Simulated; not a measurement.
# Mg2Si2Ce, a composed functional: a self-consistent calculation at fixed positions

Program: an electronic-structure code (development build), plane waves with its own PAW datasets. The cell is strained, with displaced atoms. It was generated, and needn't be a real material.

## Input

Lengths are in Å, energies in eV and positions fractional. Keys for the starting density, mixing and convergence are left out.

```yaml
crystal:
  lattice:
    - [4.15184, -0.0013, 0.003299]
    - [-0.0013, 4.15079, 0.004622]
    - [0.004474, 0.00627, 5.614674]
  atoms:
    - { symbol: Mg, position: [0.0044, 0.544466, 0.48545] }
    - { symbol: Mg, position: [0.470219, 0.012756, 0.509336] }
    - { symbol: Si, position: [0.489349, 0.525954, 0.225582] }
    - { symbol: Si, position: [0.485295, 0.521388, 0.768738] }
    - { symbol: Ce, position: [0.981319, 0.015352, 0.001688] }
kpoints:
  mp_grid: { grid: [4, 4, 3], shift: [0.5, 0.5, 0.0] }
magnetization:
  spin_polarized: false
scf:
  occupations: { method: fermi_dirac }
  lower_state_search: standard
hamiltonian:
  pseudopotentials: { kind: paw }
  xc: { exchange: r2scan, correlation: pbe }
basis:
  ecutwfc: 500
```

## Result

- Free energy: -11721.8809 eV per cell, -2344.3762 eV per atom (its zero depends on the PAW datasets)
- Energy extrapolated to zero smearing: -11721.8068 eV per cell
- Valence electrons: 40
- k-points at the start of the run: 24
- Spin: not polarised

Electrons near each atom are the smooth valence density's integral over a sphere (radii in Å: Mg 1.40, Si 1.40, Ce 1.40). The spheres may overlap, only waves up to 11 Å⁻¹ are summed, and the values aren't ionic charges.

| Atom | Electrons |
|---|---|
| Mg 1 | 9.27 |
| Mg 2 | 9.27 |
| Si 3 | 3.50 |
| Si 4 | 3.49 |
| Ce 5 | 9.26 |

Long-wave Fourier components of the smooth valence density, as its integral over the cell times exp(-iG·r), in electrons:

| h k l | d, Å | Re | Im |
|---|---|---|---|
| 0 0 1 | 5.615 | -7.99 | -0.37 |
| 1 0 0 | 4.152 | 2.79 | -1.27 |
| 0 1 0 | 4.151 | 2.99 | 1.57 |
| 0 1 1 | 3.341 | 4.89 | -0.89 |
| 1 0 1 | 3.341 | 4.90 | 1.03 |
| 1 0 -1 | 3.336 | 4.67 | 3.38 |
| 0 1 -1 | 3.334 | 4.35 | -2.93 |
| 1 -1 0 | 2.936 | -7.42 | -2.23 |
| 1 1 0 | 2.934 | -7.38 | 1.33 |
| 0 0 2 | 2.807 | 15.7 | 0.29 |
| 1 1 1 | 2.604 | 16.6 | -1.08 |
| 1 -1 -1 | 2.603 | 16.3 | 3.96 |
| 1 -1 1 | 2.602 | 16.2 | 4.31 |
| 1 1 -1 | 2.598 | 16.2 | -1.40 |

This state isn't known to be the ground state.
